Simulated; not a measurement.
# Ce2HO2, r2SCAN +U: a self-consistent calculation at fixed positions

Program: an electronic-structure code (development build), plane waves with its own PAW datasets. The cell is a known structure type with other elements put in, at an estimated volume. It was generated, and needn't be a real material.

## Input

Lengths are in Å, energies in eV and positions fractional. Keys for the starting density, mixing and convergence are left out.

```yaml
crystal:
  lattice:
    - [0.0, 3.70295613, 0.0]
    - [3.70295613, 0.0, 0.0]
    - [1.85147857, 1.85147857, -6.30438857]
  atoms:
    - { symbol: Ce, position: [0.344, 0.344, 0.312], spin: 1.0 }
    - { symbol: Ce, position: [0.656, 0.656, 0.688], spin: 1.0 }
    - { symbol: H, position: [0.0, 0.0, 0.0] }
    - { symbol: O, position: [0.25, 0.75, 0.5] }
    - { symbol: O, position: [0.75, 0.25, 0.5] }
kpoints:
  mp_grid: { grid: [5, 5, 3], shift: [0.5, 0.5, 0.0] }
magnetization:
  spin_polarized: true
scf:
  occupations: { method: fermi_dirac, width: 0.0335 }
hamiltonian:
  pseudopotentials: { kind: paw }
  xc: r2scan
  hubbard:
    projectors: all-electron-ortho-atomic
    sites:
      - { species: Ce, l: f, u_eff: 2.87 }
      - { species: O, l: p, u_eff: 6.16 }
basis:
  ecutwfc: 500
```

## Result

- Free energy: -14331.4894 eV per cell, -2866.2979 eV per atom (its zero depends on the PAW datasets)
- Energy extrapolated to zero smearing: -14331.4870 eV per cell
- Valence electrons: 37
- k-points at the start of the run: 38 (the crystal's symmetry wasn't imposed)
- Spin: collinear
- Total spin moment of the cell: about 3.0 μB

Electrons near each atom are the smooth valence density's integral over a sphere (radii in Å: Ce 1.40, H 0.66, O 0.95). The spheres may overlap, only waves up to 11 Å⁻¹ are summed, and the values aren't ionic charges. The spin moments are the program's own, from other spheres that don't overlap.

| Atom | Electrons | Spin moment, μB |
|---|---|---|
| Ce 1 | 9.60 | 0.97 |
| Ce 2 | 9.60 | 0.97 |
| H 3 | 0.54 | 0.08 |
| O 4 | 6.00 | 0.00 |
| O 5 | 6.00 | 0.00 |

Long-wave Fourier components of the smooth valence density, as its integral over the cell times exp(-iG·r), in electrons:

| h k l | d, Å | Re | Im |
|---|---|---|---|
| 0 0 1 | 6.304 | -17.5 | 0.00 |
| 0 1 1 | 3.553 | -5.77 | 0.01 |
| 1 0 1 | 3.553 | -5.77 | 0.01 |
| 0 1 0 | 3.553 | -5.77 | 0.01 |
| 1 0 0 | 3.553 | -5.77 | 0.01 |
| 0 0 2 | 3.152 | 3.46 | 0.00 |
| 0 1 2 | 2.778 | 8.63 | 0.00 |
| 1 0 2 | 2.778 | 8.63 | 0.00 |
| 0 1 -1 | 2.778 | 8.63 | 0.00 |
| 1 0 -1 | 2.778 | 8.63 | 0.00 |
| 1 -1 0 | 2.618 | -0.53 | 0.00 |
| 1 1 1 | 2.618 | -0.52 | 0.03 |
| 1 1 2 | 2.418 | 6.22 | 0.00 |
| 1 -1 1 | 2.418 | 6.20 | 0.00 |

This state isn't known to be the ground state. An open f shell has many self-consistent states, and a run often ends in a higher one.
